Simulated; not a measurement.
# Li2GeTeO6, a composed functional: a self-consistent calculation at fixed positions

Program: an electronic-structure code (development build), plane waves with its own PAW datasets. The cell matches entry 7710433 of the Crystallography Open Database, at 1.015 times its volume per atom.

## Input

Lengths are in Å, energies in eV and positions fractional. Keys for the starting density, mixing and convergence are left out.

```yaml
crystal:
  lattice:
    - [2.510444, 4.348214, 0.0]
    - [-2.510444, 4.348214, 0.0]
    - [0.0, -2.898809, 4.802134]
  atoms:
    - { symbol: Li, position: [0.30167, 0.30167, 0.90501] }
    - { symbol: Li, position: [0.03233, 0.03233, 0.09699] }
    - { symbol: Ge, position: [0.50701, 0.50701, 0.52103] }
    - { symbol: Te, position: [0.82695, 0.82695, 0.48085] }
    - { symbol: O, position: [0.873, 0.617, 0.725] }
    - { symbol: O, position: [0.235, 0.873, 0.725] }
    - { symbol: O, position: [0.617, 0.235, 0.725] }
    - { symbol: O, position: [0.103, 0.455, 0.275] }
    - { symbol: O, position: [0.717, 0.103, 0.275] }
    - { symbol: O, position: [0.455, 0.717, 0.275] }
kpoints:
  mp_grid: { grid: [4, 4, 4], shift: [0.0, 0.0, 0.5] }
magnetization:
  spin_polarized: false
scf:
  occupations: { method: fermi_dirac, width: 0.0247 }
  lower_state_search: "off"
hamiltonian:
  pseudopotentials: { kind: paw }
  xc: { exchange: r2scan, correlation: pbesol }
basis:
  ecutwfc: 500
```

## Result

- Free energy: -15145.6210 eV per cell, -1514.5621 eV per atom (its zero depends on the PAW datasets)
- Energy extrapolated to zero smearing: -15145.6210 eV per cell
- Valence electrons: 72
- k-points at the start of the run: 12
- Spin: not polarised

Electrons near each atom are the smooth valence density's integral over a sphere (radii in Å: Li 1.40, Ge 1.40, Te 1.40, O 0.95). The spheres may overlap, only waves up to 11 Å⁻¹ are summed, and the values aren't ionic charges.

| Atom | Electrons |
|---|---|
| Li 1 | 2.99 |
| Li 2 | 3.07 |
| Ge 3 | 14.34 |
| Te 4 | 15.29 |
| O 5 | 5.83 |
| O 6 | 5.83 |
| O 7 | 5.83 |
| O 8 | 5.83 |
| O 9 | 5.83 |
| O 10 | 5.83 |

Long-wave Fourier components of the smooth valence density, as its integral over the cell times exp(-iG·r), in electrons:

| h k l | d, Å | Re | Im |
|---|---|---|---|
| 0 0 1 | 4.802 | -24.8 | 0.05 |
| 0 1 0 | 4.163 | -5.89 | 10.6 |
| 1 0 0 | 4.163 | -5.89 | 10.6 |
| 1 1 -1 | 4.163 | -5.89 | -10.6 |
| 0 1 -1 | 3.723 | 6.36 | -10.7 |
| 1 1 0 | 3.723 | 6.36 | 10.7 |
| 1 0 -1 | 3.723 | 6.36 | -10.7 |
| 0 1 1 | 2.774 | 6.57 | -11.1 |
| 1 0 1 | 2.774 | 6.57 | -11.1 |
| 1 1 -2 | 2.774 | 6.57 | 11.1 |
| 1 2 -1 | 2.510 | 8.37 | 0.09 |
| 1 -1 0 | 2.510 | 8.37 | 0.09 |
| 2 1 -1 | 2.510 | 8.37 | -0.09 |
| 1 1 1 | 2.402 | -3.22 | -3.86 |

This state isn't known to be the ground state.
